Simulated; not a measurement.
# LuAs, r2SCAN: a self-consistent calculation at fixed positions

Program: an electronic-structure code (development build), plane waves with its own PAW datasets. The cell is a known structure type with other elements put in, at an estimated volume. It was generated, and needn't be a real material.

## Input

Lengths are in Å, energies in eV and positions fractional. Keys for the starting density, mixing and convergence are left out.

```yaml
crystal:
  lattice:
    - [0.0, 2.908018, 2.908018]
    - [2.908018, 0.0, 2.908018]
    - [2.908018, 2.908018, 0.0]
  atoms:
    - { symbol: Lu, position: [0.0, 0.0, 0.0] }
    - { symbol: As, position: [0.5, 0.5, 0.5] }
kpoints:
  mp_grid: { grid: [5, 5, 5], shift: [0.0, 0.0, 0.0] }
magnetization:
  spin_polarized: false
scf:
  occupations: { method: gaussian, width: 0.0114 }
  lower_state_search: "off"
hamiltonian:
  pseudopotentials: { kind: paw }
  xc: r2scan
basis:
  ecutwfc: 500
```

## Result

- Free energy: -19611.6048 eV per cell, -9805.8024 eV per atom (its zero depends on the PAW datasets)
- Energy extrapolated to zero smearing: -19611.6046 eV per cell
- Valence electrons: 40
- k-points at the start of the run: 10
- Spin: not polarised

Electrons near each atom are the smooth valence density's integral over a sphere (radii in Å: Lu 1.40, As 1.40). The spheres may overlap, only waves up to 11 Å⁻¹ are summed, and the values aren't ionic charges.

| Atom | Electrons |
|---|---|
| Lu 1 | 22.71 |
| As 2 | 14.24 |

Long-wave Fourier components of the smooth valence density, as its integral over the cell times exp(-iG·r), in electrons:

| h k l | d, Å | Re | Im |
|---|---|---|---|
| 0 0 1 | 3.358 | 7.30 | 0.00 |
| 0 1 0 | 3.358 | 7.30 | 0.00 |
| 1 0 0 | 3.358 | 7.30 | 0.00 |
| 1 1 1 | 3.358 | 7.30 | 0.00 |
| 0 1 1 | 2.908 | 26.7 | 0.00 |
| 1 0 1 | 2.908 | 26.7 | 0.00 |
| 1 1 0 | 2.908 | 26.7 | 0.00 |
| 0 1 -1 | 2.056 | 20.2 | 0.00 |
| 1 0 -1 | 2.056 | 20.2 | 0.00 |
| 1 1 2 | 2.056 | 20.2 | 0.00 |
| 1 2 1 | 2.056 | 20.2 | 0.00 |
| 1 -1 0 | 2.056 | 20.2 | 0.00 |
| 2 1 1 | 2.056 | 20.2 | 0.00 |
| 0 1 2 | 1.754 | 4.74 | 0.00 |

This state isn't known to be the ground state.
